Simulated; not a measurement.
# Cr4O6, a composed functional: a self-consistent calculation at fixed positions

Program: an electronic-structure code (development build), plane waves with its own PAW datasets. The cell is a slab in vacuum. It was generated, and needn't be a real material.

## Input

Lengths are in Å, energies in eV and positions fractional. Keys for the starting density, mixing and convergence are left out.

```yaml
crystal:
  lattice:
    - [4.892782, 0.0, 0.0]
    - [2.414146, 4.272555, 0.0]
    - [0.0, 0.0, 20.52249949]
  atoms:
    - { symbol: Cr, position: [0.282194, 0.29368, 0.43055747] }
    - { symbol: Cr, position: [0.967443, 0.973422, 0.52867959] }
    - { symbol: Cr, position: [0.6196, 0.604469, 0.41417957] }
    - { symbol: Cr, position: [0.638131, 0.635984, 0.54395572] }
    - { symbol: O, position: [0.959926, 0.677652, 0.58461789] }
    - { symbol: O, position: [0.275326, 0.974295, 0.58582043] }
    - { symbol: O, position: [0.665877, 0.281881, 0.58230434] }
    - { symbol: O, position: [0.600337, 0.949188, 0.47882118] }
    - { symbol: O, position: [0.294146, 0.642289, 0.47748259] }
    - { symbol: O, position: [0.9247, 0.328009, 0.4765177] }
kpoints:
  mp_grid: { grid: [4, 4, 1], shift: [0.0, 0.5, 0.0] }
magnetization:
  spin_polarized: false
scf:
  occupations: { method: cold, width: 0.1211 }
  lower_state_search: "off"
hamiltonian:
  pseudopotentials: { kind: paw }
  xc:
    exchange: { pbe: { weight: 1.0, kappa: 0.891, mu: 0.1442 } }
    correlation: pbe
efield:
  axis: 3
  dipole_correction: true
basis:
  ecutwfc: 420
```

## Result

- Free energy: -16772.4394 eV per cell, -1677.2439 eV per atom (its zero depends on the PAW datasets)
- Energy extrapolated to zero smearing: -16772.4401 eV per cell
- Valence electrons: 92
- k-points at the start of the run: 8
- Spin: not polarised

Electrons near each atom are the smooth valence density's integral over a sphere (radii in Å: Cr 1.40, O 0.95). The spheres may overlap, only waves up to 11 Å⁻¹ are summed, and the values aren't ionic charges.

| Atom | Electrons |
|---|---|
| Cr 1 | 13.61 |
| Cr 2 | 14.55 |
| Cr 3 | 13.47 |
| Cr 4 | 14.41 |
| O 5 | 5.53 |
| O 6 | 5.48 |
| O 7 | 5.55 |
| O 8 | 5.66 |
| O 9 | 5.67 |
| O 10 | 5.74 |

Long-wave Fourier components of the smooth valence density, as its integral over the cell times exp(-iG·r), in electrons:

| h k l | d, Å | Re | Im |
|---|---|---|---|
| 0 0 1 | 20.523 | -84.5 | -0.09 |
| 0 0 2 | 10.261 | 64.2 | -0.21 |
| 0 0 3 | 6.841 | -37.2 | 0.93 |
| 0 0 4 | 5.131 | 10.8 | -1.84 |
| 0 1 0 | 4.273 | -7.11 | 7.63 |
| 1 0 0 | 4.260 | -6.05 | 8.33 |
| 1 1 0 | 4.232 | 1.84 | -13.7 |
| 0 1 1 | 4.183 | 1.92 | -0.39 |
| 0 1 -1 | 4.183 | 9.52 | -14.0 |
| 1 0 1 | 4.171 | 1.26 | -1.93 |
| 1 0 -1 | 4.171 | 8.38 | -13.8 |
| 1 1 1 | 4.145 | -3.78 | 17.5 |
| 1 1 -1 | 4.145 | -0.62 | 7.00 |
| 0 0 5 | 4.104 | 9.13 | 2.70 |

This state isn't known to be the ground state.
